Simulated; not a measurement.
# Ba2Cu3P4Cl2, PBEsol with spin-orbit coupling: a self-consistent calculation at fixed positions

Program: an electronic-structure code (development build), plane waves with its own PAW datasets. The cell is a known structure type with other elements put in, then strained and with its atoms displaced. It was generated, and needn't be a real material.

## Input

Lengths are in Å, energies in eV and positions fractional. Keys for the starting density, mixing and convergence are left out.

```yaml
crystal:
  lattice:
    - [0.039644, 5.988018, -0.019737]
    - [5.711421, 0.039644, -0.051513]
    - [2.939996, 3.03853, -7.408568]
  atoms:
    - { symbol: Ba, position: [0.356807, 0.340987, 0.281724] }
    - { symbol: Ba, position: [0.658576, 0.637414, 0.706898] }
    - { symbol: Cu, position: [0.495424, 0.027341, 0.005182] }
    - { symbol: Cu, position: [0.003776, 0.486241, 0.986835] }
    - { symbol: Cu, position: [0.99893, 0.971165, 0.014731] }
    - { symbol: P, position: [0.272796, 0.257145, 0.995238] }
    - { symbol: P, position: [0.249807, 0.751862, 0.006862] }
    - { symbol: P, position: [0.72908, 0.763179, 0.996782] }
    - { symbol: P, position: [0.755697, 0.257773, 0.98201] }
    - { symbol: Cl, position: [0.771728, 0.246106, 0.497915] }
    - { symbol: Cl, position: [0.253394, 0.758907, 0.503188] }
kpoints:
  mp_grid: { grid: [3, 4, 3], shift: [0.5, 0.5, 0.5] }
magnetization:
  noncollinear: true
  spin_orbit: true
scf:
  occupations: { method: fermi_dirac }
hamiltonian:
  pseudopotentials: { kind: paw_fr }
  xc: pbesol
basis:
  ecutwfc: 420
```

## Result

- Free energy: -36585.5933 eV per cell, -3325.9630 eV per atom (its zero depends on the PAW datasets)
- Energy extrapolated to zero smearing: -36585.4792 eV per cell
- Valence electrons: 111
- k-points at the start of the run: 18
- Spin: spinor wavefunctions, with every site's spin moment under 0.01 μB

Electrons near each atom are the smooth valence density's integral over a sphere (radii in Å: Ba 1.40, Cu 1.40, P 1.39, Cl 1.28). The spheres may overlap, only waves up to 11 Å⁻¹ are summed, and the values aren't ionic charges.

| Atom | Electrons |
|---|---|
| Ba 1 | 7.46 |
| Ba 2 | 7.45 |
| Cu 3 | 20.04 |
| Cu 4 | 19.35 |
| Cu 5 | 19.50 |
| P 6 | 5.66 |
| P 7 | 5.26 |
| P 8 | 5.09 |
| P 9 | 5.51 |
| Cl 10 | 6.17 |
| Cl 11 | 6.17 |

Long-wave Fourier components of the smooth valence density, as its integral over the cell times exp(-iG·r), in electrons:

| h k l | d, Å | Re | Im |
|---|---|---|---|
| 0 0 1 | 7.372 | 54.4 | -0.33 |
| 1 0 1 | 5.560 | 6.18 | -0.27 |
| 1 0 0 | 5.535 | 9.01 | -0.46 |
| 0 1 1 | 5.357 | 8.31 | -5.76 |
| 0 1 0 | 5.293 | 9.13 | -1.92 |
| 1 1 1 | 4.160 | -15.0 | 3.84 |
| 1 -1 0 | 4.105 | -15.3 | -4.65 |
| 1 0 2 | 3.811 | 23.0 | 0.12 |
| 1 0 -1 | 3.787 | 23.8 | -1.81 |
| 0 1 2 | 3.758 | 26.0 | -6.53 |
| 0 1 -1 | 3.693 | 22.9 | 2.24 |
| 0 0 2 | 3.686 | 57.0 | -1.40 |
| 1 1 2 | 3.651 | -7.39 | -1.07 |
| 1 -1 -1 | 3.599 | -8.41 | -1.83 |

This state isn't known to be the ground state.
